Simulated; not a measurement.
# Mg4Ge2In, a composed functional: a self-consistent calculation at fixed positions

Program: an electronic-structure code (development build), plane waves with its own PAW datasets. The cell is a crystal's, with a point defect. It was generated, and needn't be a real material.

## Input

Lengths are in Å, energies in eV and positions fractional. Keys for the starting density, mixing and convergence are left out.

```yaml
crystal:
  lattice:
    - [-3.458412, 6.964474, 3.485549]
    - [3.517489, -0.002174, 3.548975]
    - [3.522178, 3.517552, -0.006863]
  atoms:
    - { symbol: Mg, position: [0.087774, 0.337424, 0.3278] }
    - { symbol: Mg, position: [0.630897, 0.798355, 0.296529] }
    - { symbol: Mg, position: [0.384331, 0.132134, 0.67367] }
    - { symbol: Mg, position: [0.856855, 0.589136, 0.789644] }
    - { symbol: Ge, position: [0.009715, 0.994831, 0.96082] }
    - { symbol: Ge, position: [0.480248, 0.448699, 0.045009] }
    - { symbol: In, position: [0.225294, 0.65991, 0.545854] }
kpoints:
  mp_grid: { grid: [3, 4, 5], shift: [0.5, 0.0, 0.0] }
magnetization:
  spin_polarized: false
scf:
  occupations: { method: fermi_dirac }
  lower_state_search: "off"
hamiltonian:
  pseudopotentials: { kind: paw }
  xc: { exchange: { rpw86: 0.78, slater: 0.22 }, correlation: pbe }
basis:
  ecutwfc: 420
```

## Result

- Free energy: -21875.7577 eV per cell, -3125.1082 eV per atom (its zero depends on the PAW datasets)
- Energy extrapolated to zero smearing: -21875.7075 eV per cell
- Valence electrons: 81
- k-points at the start of the run: 31
- Spin: not polarised

Electrons near each atom are the smooth valence density's integral over a sphere (radii in Å: Mg 1.40, Ge 1.40, In 1.40). The spheres may overlap, only waves up to 11 Å⁻¹ are summed, and the values aren't ionic charges.

| Atom | Electrons |
|---|---|
| Mg 1 | 8.92 |
| Mg 2 | 8.76 |
| Mg 3 | 8.91 |
| Mg 4 | 8.77 |
| Ge 5 | 12.79 |
| Ge 6 | 12.76 |
| In 7 | 11.50 |

Long-wave Fourier components of the smooth valence density, as its integral over the cell times exp(-iG·r), in electrons:

| h k l | d, Å | Re | Im |
|---|---|---|---|
| 1 0 0 | 8.040 | 2.33 | -11.1 |
| 0 1 0 | 4.275 | -7.81 | 4.02 |
| 1 0 1 | 4.247 | 4.14 | 16.5 |
| 0 1 1 | 4.245 | 1.72 | -2.09 |
| 0 0 1 | 4.076 | 4.88 | 2.41 |
| 1 -1 0 | 4.068 | 16.6 | -0.51 |
| 1 1 1 | 4.065 | 16.1 | 0.80 |
| 2 0 0 | 4.020 | 15.2 | -0.85 |
| 1 1 0 | 3.536 | -1.60 | 1.57 |
| 1 -1 -1 | 3.505 | 0.85 | -2.98 |
| 2 0 1 | 3.500 | 0.43 | 1.47 |
| 1 0 -1 | 3.229 | -1.41 | 5.29 |
| 2 1 1 | 3.220 | -5.13 | 5.04 |
| 2 -1 0 | 3.210 | -0.96 | 11.8 |

This state isn't known to be the ground state.
